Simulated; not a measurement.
# O2S6Na6P2, r2SCAN: a self-consistent calculation at fixed positions

Program: an electronic-structure code (development build), plane waves with its own PAW datasets. The cell is a slab in vacuum. It was generated, and needn't be a real material.

## Input

Lengths are in Å, energies in eV and positions fractional. Keys for the starting density, mixing and convergence are left out.

```yaml
crystal:
  lattice:
    - [7.289414, 0.0, 0.0]
    - [-1.59682, 7.09792, 0.0]
    - [0.0, 0.0, 16.654632]
  atoms:
    - { symbol: O, position: [0.805132, 0.220405, 0.245787] }
    - { symbol: O, position: [0.20414, 0.799412, 0.076712] }
    - { symbol: S, position: [0.617344, 0.376603, 0.008859] }
    - { symbol: S, position: [0.375754, 0.622558, 0.200493] }
    - { symbol: Na, position: [0.309891, 0.088172, 0.021345] }
    - { symbol: Na, position: [0.697923, 0.911431, 0.195618] }
    - { symbol: Na, position: [0.918242, 0.691956, 0.028503] }
    - { symbol: Na, position: [0.069745, 0.335074, 0.198313] }
    - { symbol: S, position: [0.689576, 0.944722, 0.034075] }
    - { symbol: S, position: [0.30711, 0.051688, 0.206156] }
    - { symbol: S, position: [0.032149, 0.312428, 0.036964] }
    - { symbol: S, position: [0.960137, 0.686575, 0.200855] }
    - { symbol: P, position: [0.786365, 0.223166, 0.338589] }
    - { symbol: P, position: [0.221646, 0.801577, 0.16046] }
    - { symbol: Na, position: [0.36928, 0.650923, 0.011305] }
    - { symbol: Na, position: [0.632677, 0.360039, 0.188998] }
kpoints:
  mp_grid: { grid: [3, 3, 1], shift: [0.0, 0.5, 0.0] }
magnetization:
  spin_polarized: false
scf:
  occupations: { method: fermi_dirac }
  lower_state_search: "off"
hamiltonian:
  pseudopotentials: { kind: paw }
  xc: r2scan
basis:
  ecutwfc: 500
```

## Result

- Free energy: -17027.3106 eV per cell, -1064.2069 eV per atom (its zero depends on the PAW datasets)
- Energy extrapolated to zero smearing: -17027.0428 eV per cell
- Valence electrons: 112
- k-points at the start of the run: 5
- Spin: not polarised

Electrons near each atom are the smooth valence density's integral over a sphere (radii in Å: O 0.95, S 1.32, Na 1.40, P 1.39). The spheres may overlap, only waves up to 11 Å⁻¹ are summed, and the values aren't ionic charges.

| Atom | Electrons |
|---|---|
| O 1 | 5.84 |
| O 2 | 6.12 |
| S 3 | 5.00 |
| S 4 | 5.54 |
| Na 5 | 8.28 |
| Na 6 | 8.31 |
| Na 7 | 8.33 |
| Na 8 | 8.46 |
| S 9 | 5.03 |
| S 10 | 5.58 |
| S 11 | 4.99 |
| S 12 | 5.54 |
| P 13 | 5.18 |
| P 14 | 7.73 |
| Na 15 | 8.35 |
| Na 16 | 8.42 |

Long-wave Fourier components of the smooth valence density, as the integral over the cell of the density times exp(-iG·r), in electrons:

| h k l | d, Å | Re | Im |
|---|---|---|---|
| 0 0 1 | 16.655 | 63.4 | -65.0 |
| 0 0 2 | 8.327 | 0.61 | -42.5 |
| 1 0 0 | 7.112 | 1.86 | 0.78 |
| 0 1 0 | 7.098 | -0.10 | 0.70 |
| 1 0 1 | 6.540 | 3.97 | -13.2 |
| 1 0 -1 | 6.540 | -7.14 | -5.09 |
| 0 1 1 | 6.530 | -5.81 | 9.75 |
| 0 1 -1 | 6.530 | 3.60 | 11.7 |
| 1 -1 0 | 5.686 | -16.5 | -0.78 |
| 0 0 3 | 5.551 | 2.47 | 4.19 |
| 1 0 2 | 5.408 | -10.6 | -14.7 |
| 1 0 -2 | 5.408 | 3.02 | -10.7 |
| 0 1 2 | 5.402 | 8.50 | 13.1 |
| 0 1 -2 | 5.402 | -9.31 | 13.8 |

This state isn't known to be the ground state.
